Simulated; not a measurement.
# V2Cs2I5Br, LDA: a self-consistent calculation at fixed positions

Program: an electronic-structure code (development build), plane waves with its own PAW datasets. The cell is a crystal's, with a point defect. It was generated, and needn't be a real material.

## Input

Lengths are in Å, energies in eV and positions fractional. Keys for the starting density, mixing and convergence are left out.

```yaml
crystal:
  lattice:
    - [3.734087, 6.995342, 0.225961]
    - [-4.021278, 7.161152, 0.11333]
    - [0.094033, 0.163544, 6.571167]
  atoms:
    - { symbol: V, position: [0.019317, 0.009399, 0.026355] }
    - { symbol: V, position: [0.039809, 0.974852, 0.528536] }
    - { symbol: Cs, position: [0.329843, 0.32878, 0.727607] }
    - { symbol: Cs, position: [0.694955, 0.673303, 0.259935] }
    - { symbol: I, position: [0.132043, 0.163442, 0.255706] }
    - { symbol: Br, position: [0.854018, 0.30254, 0.710825] }
    - { symbol: I, position: [0.628812, 0.189037, 0.254312] }
    - { symbol: I, position: [0.833442, 0.852653, 0.76344] }
    - { symbol: I, position: [0.12027, 0.715261, 0.245495] }
    - { symbol: I, position: [0.315586, 0.886397, 0.729093] }
kpoints:
  mp_grid: { grid: [3, 3, 3], shift: [0.5, 0.5, 0.5] }
magnetization:
  spin_polarized: false
scf:
  occupations: { method: gaussian, width: 0.0258 }
  lower_state_search: "off"
hamiltonian:
  pseudopotentials: { kind: paw }
  xc: lda
total_charge: 1
basis:
  ecutwfc: 420
```

## Result

- Free energy: -56216.9731 eV per cell, -5621.6973 eV per atom (its zero depends on the PAW datasets)
- Energy extrapolated to zero smearing: -56216.9688 eV per cell
- Valence electrons: 135
- k-points at the start of the run: 14
- Spin: not polarised

Electrons near each atom are the smooth valence density's integral over a sphere (radii in Å: V 1.40, Cs 1.40, I 1.40, Br 1.40). The spheres may overlap, only waves up to 11 Å⁻¹ are summed, and the values aren't ionic charges.

| Atom | Electrons |
|---|---|
| V 1 | 12.07 |
| V 2 | 12.25 |
| Cs 3 | 6.65 |
| Cs 4 | 6.65 |
| I 5 | 15.18 |
| Br 6 | 6.04 |
| I 7 | 15.07 |
| I 8 | 15.09 |
| I 9 | 15.16 |
| I 10 | 15.22 |

Long-wave Fourier components of the smooth valence density, as its integral over the cell times exp(-iG·r), in electrons:

| h k l | d, Å | Re | Im |
|---|---|---|---|
| 1 1 0 | 7.067 | 26.4 | 4.50 |
| 0 1 0 | 6.920 | 45.6 | 5.29 |
| 1 0 0 | 6.675 | 32.9 | -10.3 |
| 0 0 1 | 6.563 | -4.01 | -9.40 |
| 1 1 1 | 4.933 | 5.61 | -3.58 |
| 1 0 1 | 4.801 | -0.78 | -2.75 |
| 0 1 -1 | 4.768 | 16.5 | -7.43 |
| 0 1 1 | 4.755 | -16.6 | 7.70 |
| 1 1 -1 | 4.694 | -7.44 | 9.31 |
| 1 0 -1 | 4.568 | 3.88 | 8.87 |
| 1 2 0 | 4.104 | 11.7 | -7.06 |
| 2 1 0 | 3.951 | -3.94 | -11.3 |
| 1 -1 0 | 3.874 | 15.2 | -16.7 |
| 2 2 0 | 3.534 | -25.8 | 2.00 |

This state isn't known to be the ground state.
